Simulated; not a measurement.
# GaSrGeH, a composed functional: a self-consistent calculation at fixed positions

Program: an electronic-structure code (development build), plane waves with its own PAW datasets. The cell is a known structure type with other elements put in, then strained and with its atoms displaced. It was generated, and needn't be a real material.

## Input

Lengths are in Å, energies in eV and positions fractional. Keys for the starting density, mixing and convergence are left out.

```yaml
crystal:
  lattice:
    - [2.241483, 3.763258, 0.06458]
    - [-2.196563, 3.737323, -0.015341]
    - [0.096229, 0.034229, 5.190238]
  atoms:
    - { symbol: Ga, position: [0.677269, 0.672332, 0.569562] }
    - { symbol: Sr, position: [0.004299, 0.967557, 0.011573] }
    - { symbol: Ge, position: [0.334378, 0.323363, 0.437156] }
    - { symbol: H, position: [0.66327, 0.66849, 0.901086] }
kpoints:
  mp_grid: { grid: [3, 3, 2], shift: [0, 0, 0] }
magnetization:
  spin_polarized: false
scf:
  occupations: { method: fermi_dirac, width: 0.0551 }
hamiltonian:
  pseudopotentials: { kind: paw }
  xc: { preset: r2scan0, exx: 0.119 }
basis:
  ecutwfc: 500
```

## Result

The hybrid ran on the mesh above. Its free energy and density were then corrected to a 5×5×4 mesh, by adding the change that an r2SCAN run showed between the two meshes.

- Free energy: -11665.1739 eV per cell, -2916.2935 eV per atom (its zero depends on the PAW datasets)
- Valence electrons: 38
- k-points at the start of the run: 10
- Spin: not polarised

Electrons near each atom are the smooth valence density's integral over a sphere (radii in Å: Ga 1.40, Sr 1.40, Ge 1.40, H 0.66). The spheres may overlap, only waves up to 11 Å⁻¹ are summed, and the values aren't ionic charges.

| Atom | Electrons |
|---|---|
| Ga 1 | 12.07 |
| Sr 2 | 7.95 |
| Ge 3 | 12.93 |
| H 4 | 0.68 |

Long-wave Fourier components of the smooth valence density, as its integral over the cell times exp(-iG·r), in electrons:

| h k l | d, Å | Re | Im |
|---|---|---|---|
| 0 0 1 | 5.187 | -13.5 | 0.05 |
| 1 0 0 | 3.837 | -4.73 | 0.15 |
| 0 1 0 | 3.799 | -4.41 | 1.01 |
| 1 1 0 | 3.750 | -6.67 | 1.27 |
| 1 0 1 | 3.143 | 5.61 | 0.40 |
| 0 1 -1 | 3.102 | 19.6 | 2.94 |
| 1 1 1 | 3.058 | 20.9 | -1.26 |
| 1 0 -1 | 3.030 | 19.6 | 1.05 |
| 0 1 1 | 3.029 | 5.00 | 1.54 |
| 1 1 -1 | 3.021 | 7.25 | 0.22 |
| 0 0 2 | 2.594 | 15.5 | -0.11 |
| 1 -1 0 | 2.218 | 18.7 | -1.42 |
| 2 1 0 | 2.189 | 18.4 | -0.44 |
| 1 0 2 | 2.188 | 7.31 | -1.28 |

This state isn't known to be the ground state.
